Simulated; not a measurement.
# F6YCs2Na, PBEsol: a self-consistent calculation at fixed positions

Program: an electronic-structure code (development build), plane waves with its own PAW datasets. The cell matches entry 1539464 of the Crystallography Open Database, at 0.978 times its volume per atom.

## Input

Lengths are in Å, energies in eV and positions fractional. Keys for the starting density, mixing and convergence are left out.

```yaml
crystal:
  lattice:
    - [0.0, 4.504619, 4.504619]
    - [4.504619, 0.0, 4.504619]
    - [4.504619, 4.504619, 0.0]
  atoms:
    - { symbol: F, position: [0.75, 0.25, 0.25] }
    - { symbol: F, position: [0.25, 0.75, 0.25] }
    - { symbol: F, position: [0.25, 0.75, 0.75] }
    - { symbol: F, position: [0.75, 0.25, 0.75] }
    - { symbol: F, position: [0.25, 0.25, 0.75] }
    - { symbol: F, position: [0.75, 0.75, 0.25] }
    - { symbol: "Y", position: [0.0, 0.0, 0.0] }
    - { symbol: Cs, position: [0.25, 0.25, 0.25] }
    - { symbol: Cs, position: [0.75, 0.75, 0.75] }
    - { symbol: Na, position: [0.5, 0.5, 0.5] }
kpoints:
  mp_grid: { grid: [4, 4, 4], shift: [0.0, 0.0, 0.0] }
magnetization:
  spin_polarized: false
scf:
  occupations: { method: cold, width: 0.1656 }
  lower_state_search: "off"
hamiltonian:
  pseudopotentials: { kind: paw }
  xc: pbesol
basis:
  ecutwfc: 420
```

## Result

- Free energy: -21261.5392 eV per cell, -2126.1539 eV per atom (its zero depends on the PAW datasets)
- Energy extrapolated to zero smearing: -21261.5392 eV per cell
- Valence electrons: 80
- k-points at the start of the run: 8
- Spin: not polarised

Electrons near each atom are the smooth valence density's integral over a sphere (radii in Å: F 0.96, Y 1.40, Cs 1.40, Na 1.40). The spheres may overlap, only waves up to 11 Å⁻¹ are summed, and the values aren't ionic charges.

| Atom | Electrons |
|---|---|
| F 1 | 6.69 |
| F 2 | 6.69 |
| F 3 | 6.69 |
| F 4 | 6.69 |
| F 5 | 6.69 |
| F 6 | 6.69 |
| Y 7 | 8.89 |
| Cs 8 | 6.69 |
| Cs 9 | 6.69 |
| Na 10 | 8.51 |

Long-wave Fourier components of the smooth valence density, as its integral over the cell times exp(-iG·r), in electrons:

| h k l | d, Å | Re | Im |
|---|---|---|---|
| 0 0 1 | 5.202 | 0.11 | 0.00 |
| 0 1 0 | 5.202 | 0.11 | 0.00 |
| 1 0 0 | 5.202 | 0.11 | 0.00 |
| 1 1 1 | 5.202 | 0.11 | 0.00 |
| 0 1 1 | 4.505 | 17.2 | 0.00 |
| 1 0 1 | 4.505 | 17.2 | 0.00 |
| 1 1 0 | 4.505 | 17.2 | 0.00 |
| 1 2 1 | 3.185 | 7.72 | 0.00 |
| 2 1 1 | 3.185 | 7.72 | 0.00 |
| 0 1 -1 | 3.185 | 7.72 | 0.00 |
| 1 0 -1 | 3.185 | 7.72 | 0.00 |
| 1 1 2 | 3.185 | 7.72 | 0.00 |
| 1 -1 0 | 3.185 | 7.72 | 0.00 |
| 0 1 2 | 2.716 | -1.71 | 0.00 |

This state isn't known to be the ground state.
